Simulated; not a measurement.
# Au2Ca, r2SCAN: a self-consistent calculation at fixed positions

Program: an electronic-structure code (development build), plane waves with its own PAW datasets. The cell is a known structure type with other elements put in, at an estimated volume. It was generated, and needn't be a real material.

## Input

Lengths are in Å, energies in eV and positions fractional. Keys for the starting density, mixing and convergence are left out.

```yaml
crystal:
  lattice:
    - [0.0, 4.401636, 0.0]
    - [4.401636, 0.0, 0.0]
    - [2.200818, 2.200818, -5.124451]
  atoms:
    - { symbol: Au, position: [0.75, 0.25, 0.5] }
    - { symbol: Au, position: [0.25, 0.75, 0.5] }
    - { symbol: Ca, position: [0.0, 0.0, 0.0] }
kpoints:
  mp_grid: { grid: [5, 5, 4], shift: [0.0, 0.0, 0.0] }
magnetization:
  spin_polarized: false
scf:
  occupations: { method: fermi_dirac, width: 0.0671 }
  lower_state_search: "off"
hamiltonian:
  pseudopotentials: { kind: paw }
  xc: r2scan
basis:
  ecutwfc: 500
```

## Result

- Free energy: -28149.2122 eV per cell, -9383.0707 eV per atom (its zero depends on the PAW datasets)
- Energy extrapolated to zero smearing: -28149.1944 eV per cell
- Valence electrons: 48
- k-points at the start of the run: 33
- Spin: not polarised

Electrons near each atom are the smooth valence density's integral over a sphere (radii in Å: Au 1.40, Ca 1.40). The spheres may overlap, only waves up to 11 Å⁻¹ are summed, and the values aren't ionic charges.

| Atom | Electrons |
|---|---|
| Au 1 | 17.70 |
| Au 2 | 17.70 |
| Ca 3 | 8.22 |

Long-wave Fourier components of the smooth valence density, as the integral over the cell of the density times exp(-iG·r), in electrons:

| h k l | d, Å | Re | Im |
|---|---|---|---|
| 0 0 1 | 5.125 | -24.5 | 0.00 |
| 0 1 0 | 4.044 | 6.75 | 0.00 |
| 0 1 1 | 4.044 | 6.75 | 0.00 |
| 1 0 0 | 4.044 | 6.75 | 0.00 |
| 1 0 1 | 4.044 | 6.75 | 0.00 |
| 1 1 1 | 3.112 | -18.4 | 0.00 |
| 1 -1 0 | 3.112 | -18.4 | 0.00 |
| 0 1 2 | 2.699 | 5.05 | 0.00 |
| 0 1 -1 | 2.699 | 5.05 | 0.00 |
| 1 0 2 | 2.699 | 5.05 | 0.00 |
| 1 0 -1 | 2.699 | 5.05 | 0.00 |
| 1 1 0 | 2.660 | 25.9 | 0.00 |
| 1 1 2 | 2.660 | 25.9 | 0.00 |
| 1 -1 1 | 2.660 | 25.9 | 0.00 |

This state isn't known to be the ground state.
